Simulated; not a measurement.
# O14Ba4Cu6Pr2, a composed functional: a self-consistent calculation at fixed positions

Program: an electronic-structure code (development build), plane waves with its own PAW datasets. The cell is a slab in vacuum. It was generated, and needn't be a real material.

## Input

Lengths are in Å, energies in eV and positions fractional. Keys for the starting density, mixing and convergence are left out.

```yaml
crystal:
  lattice:
    - [11.61347, 0.0, 0.0]
    - [-0.01286, -3.937738, 0.0]
    - [0.0, 0.0, 20.395218]
  atoms:
    - { symbol: O, position: [0.17273, 0.030139, 0.051458], spin: 0.0 }
    - { symbol: O, position: [0.152055, 0.98123, 0.226528], spin: 0.0 }
    - { symbol: O, position: [0.842256, 0.966882, 0.048851], spin: 0.0 }
    - { symbol: O, position: [0.807611, 0.979617, 0.234398], spin: 0.0 }
    - { symbol: O, position: [0.36947, 0.004251, 0.139188], spin: 0.0 }
    - { symbol: O, position: [0.363922, 0.967172, 0.322149], spin: 0.0 }
    - { symbol: O, position: [0.613045, 0.948304, 0.138474], spin: 0.0 }
    - { symbol: O, position: [0.59385, 0.978098, 0.324486], spin: 0.0 }
    - { symbol: Ba, position: [0.186752, 0.501816, 0.145148], spin: 0.0 }
    - { symbol: Ba, position: [0.161641, 0.493973, 0.324288], spin: 0.0 }
    - { symbol: Ba, position: [0.818116, 0.53459, 0.137832], spin: 0.0 }
    - { symbol: Ba, position: [0.790009, 0.453236, 0.317173], spin: 0.0 }
    - { symbol: Cu, position: [0.995425, 0.982262, 0.052644], spin: 1.0 }
    - { symbol: Cu, position: [0.999383, 0.971538, 0.232287], spin: 1.0 }
    - { symbol: O, position: [0.986916, 0.493874, 0.044822], spin: 0.0 }
    - { symbol: O, position: [0.999278, 0.486716, 0.236313], spin: 0.0 }
    - { symbol: Pr, position: [0.490194, 0.487025, 0.1449], spin: 2.0 }
    - { symbol: Pr, position: [0.485827, 0.459773, 0.321136], spin: 2.0 }
    - { symbol: O, position: [0.371148, 0.477853, 0.0448], spin: 0.0 }
    - { symbol: O, position: [0.363179, 0.506118, 0.229949], spin: 0.0 }
    - { symbol: O, position: [0.630364, 0.512313, 0.053557], spin: 0.0 }
    - { symbol: O, position: [0.622614, 0.47832, 0.229133], spin: 0.0 }
    - { symbol: Cu, position: [0.351784, 0.009641, 0.042915], spin: 1.0 }
    - { symbol: Cu, position: [0.327494, 0.950735, 0.236752], spin: 1.0 }
    - { symbol: Cu, position: [0.645439, 0.972094, 0.044385], spin: 1.0 }
    - { symbol: Cu, position: [0.620814, 0.957151, 0.235063], spin: 1.0 }
kpoints:
  mp_grid: { grid: [2, 5, 1], shift: [0.0, 0.5, 0.0] }
magnetization:
  spin_polarized: true
scf:
  occupations: { method: fermi_dirac }
hamiltonian:
  pseudopotentials: { kind: paw }
  xc:
    exchange: { pbe: { weight: 1.0, kappa: 1.041, mu: 0.197 } }
    correlation: { pbe: { weight: 1.0, beta: 0.0496 } }
basis:
  ecutwfc: 420
```

## Result

- Free energy: -85282.2045 eV per cell, -3280.0848 eV per atom (its zero depends on the PAW datasets)
- Energy extrapolated to zero smearing: -85281.8555 eV per cell
- Valence electrons: 264
- k-points at the start of the run: 6
- Spin: collinear

Electrons near each atom are the smooth valence density's integral over a sphere (radii in Å: O 0.95, Ba 1.40, Cu 1.40, Pr 1.40). The spheres may overlap, only waves up to 11 Å⁻¹ are summed, and the values aren't ionic charges. The spin moments are the program's own, from other spheres that don't overlap.

| Atom | Electrons | Spin moment, μB |
|---|---|---|
| O 1 | 5.47 | -0.36 |
| O 2 | 5.71 | 0.00 |
| O 3 | 5.55 | -0.24 |
| O 4 | 5.60 | 0.00 |
| O 5 | 5.65 | -0.05 |
| O 6 | 5.67 | -0.04 |
| O 7 | 5.65 | -0.06 |
| O 8 | 5.69 | -0.04 |
| Ba 9 | 7.46 | 0.00 |
| Ba 10 | 7.38 | 0.01 |
| Ba 11 | 7.45 | 0.00 |
| Ba 12 | 7.43 | 0.01 |
| Cu 13 | 19.06 | -0.09 |
| Cu 14 | 19.20 | 0.02 |
| O 15 | 5.47 | -0.34 |
| O 16 | 5.62 | 0.01 |
| Pr 17 | 10.54 | 1.15 |
| Pr 18 | 10.57 | 1.73 |
| O 19 | 5.56 | -0.16 |
| O 20 | 5.74 | -0.02 |
| O 21 | 5.58 | -0.12 |
| O 22 | 5.71 | -0.02 |
| Cu 23 | 18.73 | -0.20 |
| Cu 24 | 19.62 | -0.01 |
| Cu 25 | 18.70 | -0.12 |
| Cu 26 | 19.41 | -0.02 |

Long-wave Fourier components of the smooth valence density, as the integral over the cell of the density times exp(-iG·r), in electrons:

| h k l | d, Å | Re | Im |
|---|---|---|---|
| 0 0 1 | 20.395 | 100 | -185 |
| 1 0 0 | 11.613 | -27.3 | -5.08 |
| 0 0 2 | 10.198 | -47.4 | -73.1 |
| 1 0 1 | 10.092 | -7.07 | 22.3 |
| 1 0 -1 | 10.092 | 2.60 | -21.6 |
| 1 0 2 | 7.663 | 10.6 | 4.15 |
| 1 0 -2 | 7.663 | 9.93 | 4.56 |
| 0 0 3 | 6.798 | 29.6 | 6.00 |
| 1 0 3 | 5.867 | -1.07 | 1.48 |
| 1 0 -3 | 5.867 | -8.21 | 0.14 |
| 2 0 0 | 5.807 | 17.0 | -1.35 |
| 2 0 1 | 5.585 | 3.32 | -9.00 |
| 2 0 -1 | 5.585 | 10.6 | 15.2 |
| 0 0 4 | 5.099 | 62.9 | -60.1 |

This state isn't known to be the ground state. An open f shell has many self-consistent states, and a run often ends in a higher one.
